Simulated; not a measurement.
# BrAu2Ge2Cl, r2SCAN: a self-consistent calculation at fixed positions

Program: an electronic-structure code (development build), plane waves with its own PAW datasets. The cell is a crystal's, with a point defect. It was generated, and needn't be a real material.

## Input

Lengths are in Å, energies in eV and positions fractional. Keys for the starting density, mixing and convergence are left out.

```yaml
crystal:
  lattice:
    - [0.037563, 4.842228, 0.029519]
    - [4.887005, 0.037563, -0.011972]
    - [2.476107, 2.405812, -5.554248]
  atoms:
    - { symbol: Br, position: [0.997026, 0.993688, 0.995991] }
    - { symbol: Au, position: [0.757838, 0.258308, 0.498366] }
    - { symbol: Au, position: [0.261441, 0.763572, 0.497856] }
    - { symbol: Ge, position: [0.379236, 0.383253, 0.248036] }
    - { symbol: Ge, position: [0.612512, 0.632938, 0.744852] }
    - { symbol: Cl, position: [0.432725, 0.962997, 0.054277] }
kpoints:
  mp_grid: { grid: [4, 4, 3], shift: [0.5, 0.0, 0.0] }
magnetization:
  spin_polarized: false
scf:
  occupations: { method: fermi_dirac, width: 0.0144 }
  lower_state_search: "off"
hamiltonian:
  pseudopotentials: { kind: paw }
  xc: r2scan
basis:
  ecutwfc: 500
```

## Result

- Free energy: -38806.3982 eV per cell, -6467.7330 eV per atom (its zero depends on the PAW datasets)
- Energy extrapolated to zero smearing: -38806.3979 eV per cell
- Valence electrons: 80
- k-points at the start of the run: 24
- Spin: not polarised

Electrons near each atom are the smooth valence density's integral over a sphere (radii in Å: Br 1.40, Au 1.40, Ge 1.40, Cl 1.28). The spheres may overlap, only waves up to 11 Å⁻¹ are summed, and the values aren't ionic charges.

| Atom | Electrons |
|---|---|
| Br 1 | 6.19 |
| Au 2 | 17.71 |
| Au 3 | 17.80 |
| Ge 4 | 12.63 |
| Ge 5 | 12.61 |
| Cl 6 | 6.41 |

Long-wave Fourier components of the smooth valence density, as its integral over the cell times exp(-iG·r), in electrons:

| h k l | d, Å | Re | Im |
|---|---|---|---|
| 0 0 1 | 5.563 | -22.2 | -2.09 |
| 0 1 1 | 4.482 | -6.79 | 0.22 |
| 0 1 0 | 4.466 | -6.12 | 2.14 |
| 1 0 0 | 4.460 | -17.2 | -2.34 |
| 1 0 1 | 4.420 | -15.0 | -0.91 |
| 1 1 1 | 3.466 | -5.70 | 2.10 |
| 1 -1 0 | 3.413 | -5.95 | 0.56 |
| 1 0 -1 | 2.962 | 13.4 | -2.30 |
| 0 1 2 | 2.961 | 19.8 | -1.36 |
| 1 1 0 | 2.949 | 24.0 | -4.88 |
| 0 1 -1 | 2.947 | 18.6 | 0.94 |
| 1 1 2 | 2.935 | 20.9 | -2.10 |
| 1 0 2 | 2.927 | 13.4 | 2.05 |
| 1 -1 -1 | 2.925 | 23.6 | -1.84 |

This state isn't known to be the ground state.
